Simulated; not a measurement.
# YB2Ru3, PBE with spin-orbit coupling: a self-consistent calculation at fixed positions

Program: an electronic-structure code (development build), plane waves with its own PAW datasets. The cell is strained, with displaced atoms. It was generated, and needn't be a real material.

## Input

Lengths are in Å, energies in eV and positions fractional. Keys for the starting density, mixing and convergence are left out.

```yaml
crystal:
  lattice:
    - [5.697827, -0.045799, -0.097239]
    - [-2.888577, 4.877984, 0.041319]
    - [-0.05372, -0.004657, 2.989925]
  atoms:
    - { symbol: "Y", position: [0.986461, 0.963795, 0.891566] }
    - { symbol: B, position: [0.26076, 0.594418, 0.99305] }
    - { symbol: B, position: [0.682593, 0.361707, 0.991216] }
    - { symbol: Ru, position: [0.465096, 0.945886, 0.614835], spin: 2, spin_axis: [-0.01796, -0.00156, 0.99984] }
    - { symbol: Ru, position: [0.504578, 0.515128, 0.439766], spin: 2, spin_axis: [-0.01796, -0.00156, 0.99984] }
    - { symbol: Ru, position: [0.981866, 0.469383, 0.613541], spin: 2, spin_axis: [-0.01796, -0.00156, 0.99984] }
kpoints:
  mp_grid: { grid: [4, 4, 6], shift: [0.0, 0.5, 0.0] }
magnetization:
  noncollinear: true
  spin_orbit: true
scf:
  occupations: { method: fermi_dirac }
hamiltonian:
  pseudopotentials: { kind: paw_fr }
  xc: pbe
basis:
  ecutwfc: 420
```

## Result

- Free energy: -21802.0557 eV per cell, -3633.6760 eV per atom (its zero depends on the PAW datasets)
- Energy extrapolated to zero smearing: -21801.9856 eV per cell
- Valence electrons: 65
- k-points at the start of the run: 96
- Spin: spinor wavefunctions, with every site's spin moment under 0.01 μB

Electrons near each atom are the smooth valence density's integral over a sphere (radii in Å: Y 1.40, B 1.15, Ru 1.40). The spheres may overlap, only waves up to 11 Å⁻¹ are summed, and the values aren't ionic charges.

| Atom | Electrons |
|---|---|
| Y 1 | 9.02 |
| B 2 | 3.75 |
| B 3 | 3.17 |
| Ru 4 | 15.29 |
| Ru 5 | 15.41 |
| Ru 6 | 15.96 |

Long-wave Fourier components of the smooth valence density, as the integral over the cell of the density times exp(-iG·r), in electrons:

| h k l | d, Å | Re | Im |
|---|---|---|---|
| 1 -1 0 | 4.947 | -7.21 | 2.26 |
| 1 0 0 | 4.878 | -5.98 | -0.50 |
| 0 1 0 | 4.855 | -9.05 | 4.47 |
| 0 0 1 | 2.989 | -16.5 | 12.7 |
| 2 -1 0 | 2.847 | -2.07 | 0.53 |
| 1 -2 0 | 2.834 | -1.60 | -1.83 |
| 1 1 0 | 2.794 | -0.94 | -6.52 |
| 1 -1 -1 | 2.591 | 7.54 | 9.13 |
| 1 0 -1 | 2.585 | 9.99 | -5.33 |
| 0 1 -1 | 2.549 | 10.6 | -6.38 |
| 0 1 1 | 2.541 | 8.35 | 4.23 |
| 1 -1 1 | 2.526 | 6.36 | -13.2 |
| 1 0 1 | 2.513 | 10.5 | 6.26 |
| 2 -2 0 | 2.474 | 25.9 | -3.34 |

This state isn't known to be the ground state.
